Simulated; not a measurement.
# Sr2In4Gd3Tm, RPBE +U: a self-consistent calculation at fixed positions

Program: an electronic-structure code (development build), plane waves with its own PAW datasets. The cell is a crystal's, with a point defect. It was generated, and needn't be a real material.

## Input

Lengths are in Å, energies in eV and positions fractional. Keys for the starting density, mixing and convergence are left out.

```yaml
crystal:
  lattice:
    - [2.134544, 3.740577, -0.113233]
    - [-2.244733, 3.804194, -0.006891]
    - [-0.46261, -0.301704, 18.928064]
  atoms:
    - { symbol: Sr, position: [0.981809, 0.986375, 0.496981] }
    - { symbol: Sr, position: [0.000673, 0.007263, 0.993435] }
    - { symbol: In, position: [0.687147, 0.655483, 0.32347] }
    - { symbol: In, position: [0.33561, 0.339549, 0.834221] }
    - { symbol: In, position: [0.705603, 0.653464, 0.166368] }
    - { symbol: In, position: [0.32917, 0.341054, 0.675113] }
    - { symbol: Gd, position: [0.338577, 0.311756, 0.393052] }
    - { symbol: Tm, position: [0.667781, 0.653809, 0.889428] }
    - { symbol: Gd, position: [0.333056, 0.354097, 0.104848] }
    - { symbol: Gd, position: [0.660398, 0.661454, 0.609318] }
kpoints:
  mp_grid: { grid: [5, 5, 1], shift: [0.0, 0.5, 0.0] }
magnetization:
  spin_polarized: false
scf:
  occupations: { method: fermi_dirac }
hamiltonian:
  pseudopotentials: { kind: paw }
  xc: rpbe
  hubbard:
    projectors: all-electron-ortho-atomic
    sites:
      - { species: Gd, l: f, u_eff: 2.76 }
      - { species: Tm, l: f, u_eff: 6.06 }
basis:
  ecutwfc: 420
```

## Result

- Free energy: -70446.3180 eV per cell, -7044.6318 eV per atom (its zero depends on the PAW datasets)
- Energy extrapolated to zero smearing: -70446.1255 eV per cell
- Valence electrons: 149
- k-points at the start of the run: 13
- Spin: not polarised

Electrons near each atom are the smooth valence density's integral over a sphere (radii in Å: Sr 1.40, In 1.40, Gd 1.40, Tm 1.40). The spheres may overlap, only waves up to 11 Å⁻¹ are summed, and the values aren't ionic charges.

| Atom | Electrons |
|---|---|
| Sr 1 | 8.18 |
| Sr 2 | 8.17 |
| In 3 | 11.57 |
| In 4 | 11.64 |
| In 5 | 11.63 |
| In 6 | 11.60 |
| Gd 7 | 16.09 |
| Tm 8 | 21.15 |
| Gd 9 | 16.10 |
| Gd 10 | 16.07 |

Eigenvalues of the Hubbard occupation matrices (for one spin):

- Gd 7 4f: 0.00 0.00 0.00 0.95 0.97 0.97 0.98
- Tm 8 4f: 0.46 0.99 1.00 1.00 1.00 1.00 1.00
- Gd 9 4f: 0.00 0.00 0.00 0.95 0.97 0.97 0.98
- Gd 10 4f: 0.00 0.00 0.00 0.95 0.97 0.97 0.98

Long-wave Fourier components of the smooth valence density, as its integral over the cell times exp(-iG·r), in electrons:

| h k l | d, Å | Re | Im |
|---|---|---|---|
| 0 0 1 | 18.904 | 5.28 | 4.05 |
| 0 0 2 | 9.452 | 6.67 | 6.14 |
| 0 0 3 | 6.301 | -2.68 | 4.36 |
| 0 0 4 | 4.726 | -58.6 | 2.41 |
| 0 1 0 | 3.834 | -37.4 | 3.61 |
| 0 0 5 | 3.781 | -9.39 | -4.53 |
| 0 1 1 | 3.777 | -8.27 | 0.98 |
| 1 1 0 | 3.770 | -32.6 | -3.24 |
| 0 1 -1 | 3.738 | -2.66 | 5.89 |
| 1 0 0 | 3.735 | -31.1 | 6.50 |
| 1 1 -1 | 3.720 | -4.31 | -4.72 |
| 1 0 -1 | 3.705 | -0.32 | 7.41 |
| 1 1 1 | 3.674 | 3.46 | -2.31 |
| 1 0 1 | 3.624 | -2.47 | -1.20 |

This state isn't known to be the ground state.
